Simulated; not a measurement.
# Cd2Au2S4Cs2, a composed functional: a self-consistent calculation at fixed positions

Program: an electronic-structure code (development build), plane waves with its own PAW datasets. The cell is a known structure type with other elements put in, at an estimated volume, with no exact symmetry. It was generated, and needn't be a real material.

## Input

Lengths are in Å, energies in eV and positions fractional. Keys for the starting density, mixing and convergence are left out.

```yaml
crystal:
  lattice:
    - [6.8521258, 0.02701761, -0.00415247]
    - [3.39722226, -7.12944661, 0.09276416]
    - [0.00380751, 0.08147098, -6.050807]
  atoms:
    - { symbol: Cd, position: [0.772364, 0.987241, 0.499059] }
    - { symbol: Cd, position: [0.258424, 0.008146, 0.515416] }
    - { symbol: Au, position: [0.518643, 0.995644, 0.024122] }
    - { symbol: Au, position: [0.994529, 0.987778, 0.007071] }
    - { symbol: S, position: [0.606942, 0.782328, 0.722906] }
    - { symbol: S, position: [0.899202, 0.210519, 0.705948] }
    - { symbol: S, position: [0.38339, 0.22802, 0.288855] }
    - { symbol: S, position: [0.111308, 0.7871, 0.278295] }
    - { symbol: Cs, position: [0.243846, 0.519404, 0.774545] }
    - { symbol: Cs, position: [0.759016, 0.486743, 0.235804] }
kpoints:
  mp_grid: { grid: [3, 3, 3], shift: [0.5, 0.5, 0.5] }
magnetization:
  spin_polarized: false
scf:
  occupations: { method: fermi_dirac }
  lower_state_search: "off"
hamiltonian:
  pseudopotentials: { kind: paw }
  xc: { exchange: rpbe, correlation: pbe }
basis:
  ecutwfc: 420
```

## Result

- Free energy: -57842.5065 eV per cell, -5784.2507 eV per atom (its zero depends on the PAW datasets)
- Energy extrapolated to zero smearing: -57842.5065 eV per cell
- Valence electrons: 120
- k-points at the start of the run: 14
- Spin: not polarised

Electrons near each atom are the smooth valence density's integral over a sphere (radii in Å: Cd 1.40, Au 1.40, S 1.32, Cs 1.40). The spheres may overlap, only waves up to 11 Å⁻¹ are summed, and the values aren't ionic charges.

| Atom | Electrons |
|---|---|
| Cd 1 | 18.66 |
| Cd 2 | 18.67 |
| Au 3 | 17.95 |
| Au 4 | 17.96 |
| S 5 | 5.35 |
| S 6 | 5.35 |
| S 7 | 5.38 |
| S 8 | 5.49 |
| Cs 9 | 6.70 |
| Cs 10 | 6.70 |

Long-wave Fourier components of the smooth valence density, as its integral over the cell times exp(-iG·r), in electrons:

| h k l | d, Å | Re | Im |
|---|---|---|---|
| 0 1 0 | 7.141 | 61.4 | 2.55 |
| 1 0 0 | 6.197 | 2.51 | 1.88 |
| 1 1 0 | 6.159 | 0.10 | 3.22 |
| 0 0 1 | 6.049 | -5.02 | -1.75 |
| 0 1 -1 | 4.678 | -3.51 | 3.03 |
| 0 1 1 | 4.556 | -5.65 | 0.80 |
| 1 0 1 | 4.356 | 0.48 | 3.26 |
| 1 1 -1 | 4.339 | -1.35 | 1.80 |
| 1 0 -1 | 4.302 | -3.00 | 0.71 |
| 1 1 1 | 4.293 | 2.83 | 4.68 |
| 1 -1 0 | 3.924 | 2.87 | 1.39 |
| 1 2 0 | 3.895 | -3.64 | 3.67 |
| 0 2 0 | 3.570 | 51.4 | 3.67 |
| 2 1 0 | 3.426 | 17.4 | 3.92 |

This state isn't known to be the ground state.
